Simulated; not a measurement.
# MgSe, PBE: a self-consistent calculation at fixed positions

Program: an electronic-structure code (development build), plane waves with its own PAW datasets. The system is an isolated atom, molecule or cluster in a periodic box.

## Input

Lengths are in Å, energies in eV and positions fractional. Keys for the starting density, mixing and convergence are left out.

```yaml
crystal:
  lattice:
    - [10.148227, 0.0, 0.0]
    - [0.0, 8.863631, 0.0]
    - [0.0, 0.0, 9.924033]
  atoms:
    - { symbol: Mg, position: [0.63742, 0.372929, 0.731793] }
    - { symbol: Se, position: [0.443745, 0.243517, 0.927882] }
kpoints:
  mp_grid: { grid: [1, 1, 1], shift: [0.0, 0.0, 0.0] }
magnetization:
  spin_polarized: false
scf:
  occupations: { method: fermi_dirac }
  lower_state_search: "off"
hamiltonian:
  pseudopotentials: { kind: paw }
  xc: pbe
basis:
  ecutwfc: 420
```

## Result

- Free energy: -7389.9892 eV per cell, -3694.9946 eV per atom (its zero depends on the PAW datasets)
- Energy extrapolated to zero smearing: -7389.8425 eV per cell
- Valence electrons: 26
- k-points at the start of the run: 1
- Spin: not polarised

Electrons near each atom are the smooth valence density's integral over a sphere (radii in Å: Mg 1.40, Se 1.40). The spheres may overlap, only waves up to 11 Å⁻¹ are summed, and the values aren't ionic charges.

| Atom | Electrons |
|---|---|
| Mg 1 | 8.58 |
| Se 2 | 14.63 |

Long-wave Fourier components of the smooth valence density, as its integral over the cell times exp(-iG·r), in electrons:

| h k l | d, Å | Re | Im |
|---|---|---|---|
| 1 0 0 | 10.148 | -20.7 | 1.58 |
| 0 0 1 | 9.924 | 13.0 | 16.0 |
| 0 1 0 | 8.864 | -5.73 | -22.0 |
| 1 0 1 | 7.095 | -16.4 | -17.3 |
| 1 0 -1 | 7.095 | -7.68 | 6.56 |
| 1 1 0 | 6.676 | 3.11 | 13.2 |
| 1 -1 0 | 6.676 | 3.74 | -22.8 |
| 0 1 1 | 6.611 | 13.9 | -18.3 |
| 0 1 -1 | 6.611 | -11.6 | -6.79 |
| 1 1 1 | 5.539 | -11.0 | 17.9 |
| 1 1 -1 | 5.539 | -0.47 | 5.95 |
| 1 -1 1 | 5.539 | 18.3 | -10.0 |
| 1 -1 -1 | 5.539 | -10.4 | -12.3 |
| 2 0 0 | 5.074 | 9.32 | 0.70 |

This state isn't known to be the ground state.
